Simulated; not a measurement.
# Ga2CdSe4, PBE: a self-consistent calculation at fixed positions

Program: an electronic-structure code (development build), plane waves with its own PAW datasets. The cell is a known structure type with other elements put in, then strained and with its atoms displaced. It was generated, and needn't be a real material.

## Input

Lengths are in Å, energies in eV and positions fractional. Keys for the starting density, mixing and convergence are left out.

```yaml
crystal:
  lattice:
    - [-0.076779, 5.627588, -0.012349]
    - [5.79916, -0.076779, 0.045493]
    - [2.820095, 2.786559, -5.247087]
  atoms:
    - { symbol: Ga, position: [0.507573, 0.49959, 0.990955] }
    - { symbol: Ga, position: [0.745086, 0.247603, 0.510164] }
    - { symbol: Cd, position: [0.003067, 0.000668, 0.004235] }
    - { symbol: Se, position: [0.400891, 0.408398, 0.723862] }
    - { symbol: Se, position: [0.590562, 0.116638, 0.282576] }
    - { symbol: Se, position: [0.887979, 0.875882, 0.715932] }
    - { symbol: Se, position: [0.138864, 0.59909, 0.275116] }
kpoints:
  mp_grid: { grid: [4, 4, 4], shift: [0.0, 0.0, 0.0] }
magnetization:
  spin_polarized: false
scf:
  occupations: { method: fermi_dirac }
  lower_state_search: "off"
hamiltonian:
  pseudopotentials: { kind: paw }
  xc: pbe
basis:
  ecutwfc: 420
```

## Result

- Free energy: -37700.8309 eV per cell, -5385.8330 eV per atom (its zero depends on the PAW datasets)
- Energy extrapolated to zero smearing: -37700.8309 eV per cell
- Valence electrons: 110
- k-points at the start of the run: 36
- Spin: not polarised

Electrons near each atom are the smooth valence density's integral over a sphere (radii in Å: Ga 1.40, Cd 1.40, Se 1.40). The spheres may overlap, only waves up to 11 Å⁻¹ are summed, and the values aren't ionic charges.

| Atom | Electrons |
|---|---|
| Ga 1 | 12.23 |
| Ga 2 | 12.28 |
| Cd 3 | 18.83 |
| Se 4 | 15.19 |
| Se 5 | 15.12 |
| Se 6 | 15.13 |
| Se 7 | 15.12 |

Long-wave Fourier components of the smooth valence density, as its integral over the cell times exp(-iG·r), in electrons:

| h k l | d, Å | Re | Im |
|---|---|---|---|
| 0 0 1 | 5.263 | 6.96 | 0.81 |
| 0 1 0 | 5.112 | 3.42 | -10.2 |
| 0 1 1 | 5.045 | 2.82 | 8.84 |
| 1 0 1 | 4.970 | 2.18 | -10.5 |
| 1 0 0 | 4.954 | 2.18 | 8.95 |
| 1 -1 0 | 4.093 | 16.2 | -0.20 |
| 1 1 1 | 3.984 | 15.8 | 0.31 |
| 1 -1 1 | 3.253 | 34.0 | 43.6 |
| 1 -1 -1 | 3.209 | 31.2 | -44.3 |
| 1 1 0 | 3.189 | 33.9 | 43.8 |
| 1 1 2 | 3.165 | 31.4 | -45.2 |
| 0 1 -1 | 3.023 | 5.87 | 10.2 |
| 1 0 2 | 2.983 | 9.00 | 7.34 |
| 0 1 2 | 2.981 | 8.21 | -11.1 |

This state isn't known to be the ground state.
